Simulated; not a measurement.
# I2O7Rb2, PBE: a self-consistent calculation at fixed positions

Program: an electronic-structure code (development build), plane waves with its own PAW datasets. The cell is a crystal's, with a point defect. It was generated, and needn't be a real material.

## Input

Lengths are in Å, energies in eV and positions fractional. Keys for the starting density, mixing and convergence are left out.

```yaml
crystal:
  lattice:
    - [-0.022551, 6.022277, -0.015466]
    - [5.892381, -0.022551, 0.002516]
    - [2.932144, 3.016899, -6.565725]
  atoms:
    - { symbol: I, position: [0.882688, 0.595726, 0.762645] }
    - { symbol: I, position: [0.13207, 0.413505, 0.228214] }
    - { symbol: O, position: [0.671302, 0.341346, 0.90789] }
    - { symbol: O, position: [0.823893, 0.436182, 0.398279] }
    - { symbol: O, position: [0.925665, 0.796634, 0.869445] }
    - { symbol: O, position: [0.713033, 0.784631, 0.622582] }
    - { symbol: O, position: [0.321152, 0.664585, 0.112261] }
    - { symbol: O, position: [0.160956, 0.587748, 0.585273] }
    - { symbol: O, position: [0.086422, 0.209858, 0.114058] }
    - { symbol: Rb, position: [0.371708, 0.105255, 0.739014] }
    - { symbol: Rb, position: [0.615236, 0.851321, 0.260161] }
kpoints:
  mp_grid: { grid: [4, 4, 3], shift: [0.0, 0.0, 0.5] }
magnetization:
  spin_polarized: false
scf:
  occupations: { method: fermi_dirac }
  lower_state_search: "off"
hamiltonian:
  pseudopotentials: { kind: paw }
  xc: pbe
basis:
  ecutwfc: 420
```

## Result

- Free energy: -25519.6940 eV per cell, -2319.9722 eV per atom (its zero depends on the PAW datasets)
- Energy extrapolated to zero smearing: -25519.6936 eV per cell
- Valence electrons: 94
- k-points at the start of the run: 26
- Spin: not polarised

Electrons near each atom are the smooth valence density's integral over a sphere (radii in Å: I 1.40, O 0.95, Rb 1.40). The spheres may overlap, only waves up to 11 Å⁻¹ are summed, and the values aren't ionic charges.

| Atom | Electrons |
|---|---|
| I 1 | 17.25 |
| I 2 | 16.87 |
| O 3 | 5.86 |
| O 4 | 5.66 |
| O 5 | 5.75 |
| O 6 | 5.66 |
| O 7 | 6.03 |
| O 8 | 5.77 |
| O 9 | 5.68 |
| Rb 10 | 7.45 |
| Rb 11 | 7.46 |

Long-wave Fourier components of the smooth valence density, as its integral over the cell times exp(-iG·r), in electrons:

| h k l | d, Å | Re | Im |
|---|---|---|---|
| 0 0 1 | 6.559 | 5.82 | 3.30 |
| 1 0 1 | 5.484 | -16.0 | -3.85 |
| 1 0 0 | 5.462 | 18.6 | 3.95 |
| 0 1 0 | 5.377 | -25.1 | 8.12 |
| 0 1 1 | 5.373 | -11.9 | -2.11 |
| 1 -1 0 | 4.228 | -7.16 | 1.19 |
| 1 1 1 | 4.196 | 1.22 | -4.15 |
| 1 -1 1 | 3.560 | 41.0 | 1.83 |
| 1 0 2 | 3.547 | -27.6 | 1.41 |
| 1 -1 -1 | 3.547 | -32.9 | -2.89 |
| 1 1 2 | 3.539 | 34.6 | 6.03 |
| 1 0 -1 | 3.530 | 17.1 | -4.78 |
| 1 1 0 | 3.530 | -29.2 | -0.12 |
| 0 1 -1 | 3.513 | 14.1 | -8.09 |

This state isn't known to be the ground state.
